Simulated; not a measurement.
# Tb2Cr2Sb2O2, r2SCAN: a self-consistent calculation at fixed positions

Program: an electronic-structure code (development build), plane waves with its own PAW datasets. The cell is a known structure type with other elements put in, at an estimated volume. It was generated, and needn't be a real material.

## Input

Lengths are in Å, energies in eV and positions fractional. Keys for the starting density, mixing and convergence are left out.

```yaml
crystal:
  lattice:
    - [4.069975, 0.0, 0.0]
    - [0.0, 4.069975, 0.0]
    - [0.0, 0.0, 9.050287]
  atoms:
    - { symbol: Tb, position: [0.25, 0.25, 0.1365] }
    - { symbol: Tb, position: [0.75, 0.75, 0.8635] }
    - { symbol: Cr, position: [0.75, 0.25, 0.5] }
    - { symbol: Cr, position: [0.25, 0.75, 0.5] }
    - { symbol: Sb, position: [0.25, 0.25, 0.6625] }
    - { symbol: Sb, position: [0.75, 0.75, 0.3375] }
    - { symbol: O, position: [0.75, 0.25, 0.0] }
    - { symbol: O, position: [0.25, 0.75, 0.0] }
kpoints:
  mp_grid: { grid: [5, 5, 2], shift: [0.0, 0.0, 0.0] }
magnetization:
  spin_polarized: false
scf:
  occupations: { method: fermi_dirac, width: 0.0491 }
  lower_state_search: standard
hamiltonian:
  pseudopotentials: { kind: paw }
  xc: r2scan
basis:
  ecutwfc: 500
```

## Result

- Free energy: -40809.0905 eV per cell, -5101.1363 eV per atom (its zero depends on the PAW datasets)
- Energy extrapolated to zero smearing: -40809.0550 eV per cell
- Valence electrons: 108
- k-points at the start of the run: 26 (the crystal's symmetry wasn't imposed)
- Spin: not polarised

Electrons near each atom are the smooth valence density's integral over a sphere (radii in Å: Tb 1.40, Cr 1.40, Sb 1.40, O 0.95). The spheres may overlap, only waves up to 11 Å⁻¹ are summed, and the values aren't ionic charges.

| Atom | Electrons |
|---|---|
| Tb 1 | 16.71 |
| Tb 2 | 16.71 |
| Cr 3 | 13.60 |
| Cr 4 | 13.60 |
| Sb 5 | 13.52 |
| Sb 6 | 13.52 |
| O 7 | 5.67 |
| O 8 | 5.67 |

Long-wave Fourier components of the smooth valence density, as its integral over the cell times exp(-iG·r), in electrons:

| h k l | d, Å | Re | Im |
|---|---|---|---|
| 0 0 1 | 9.050 | -6.34 | 0.00 |
| 0 0 2 | 4.525 | 19.3 | 0.00 |
| 0 1 1 | 3.712 | -2.34 | -0.02 |
| 0 1 -1 | 3.712 | 2.34 | 0.02 |
| 1 0 1 | 3.712 | -2.34 | -0.02 |
| 1 0 -1 | 3.712 | 2.34 | 0.02 |
| 0 1 2 | 3.026 | -39.0 | -0.02 |
| 0 1 -2 | 3.026 | 39.0 | 0.02 |
| 1 0 2 | 3.026 | -39.0 | -0.02 |
| 1 0 -2 | 3.026 | 39.0 | 0.02 |
| 0 0 3 | 3.017 | -11.3 | 0.00 |
| 1 1 0 | 2.878 | -12.4 | -0.04 |
| 1 -1 0 | 2.878 | 12.4 | 0.00 |
| 1 1 1 | 2.743 | -14.5 | -0.02 |

This state isn't known to be the ground state.
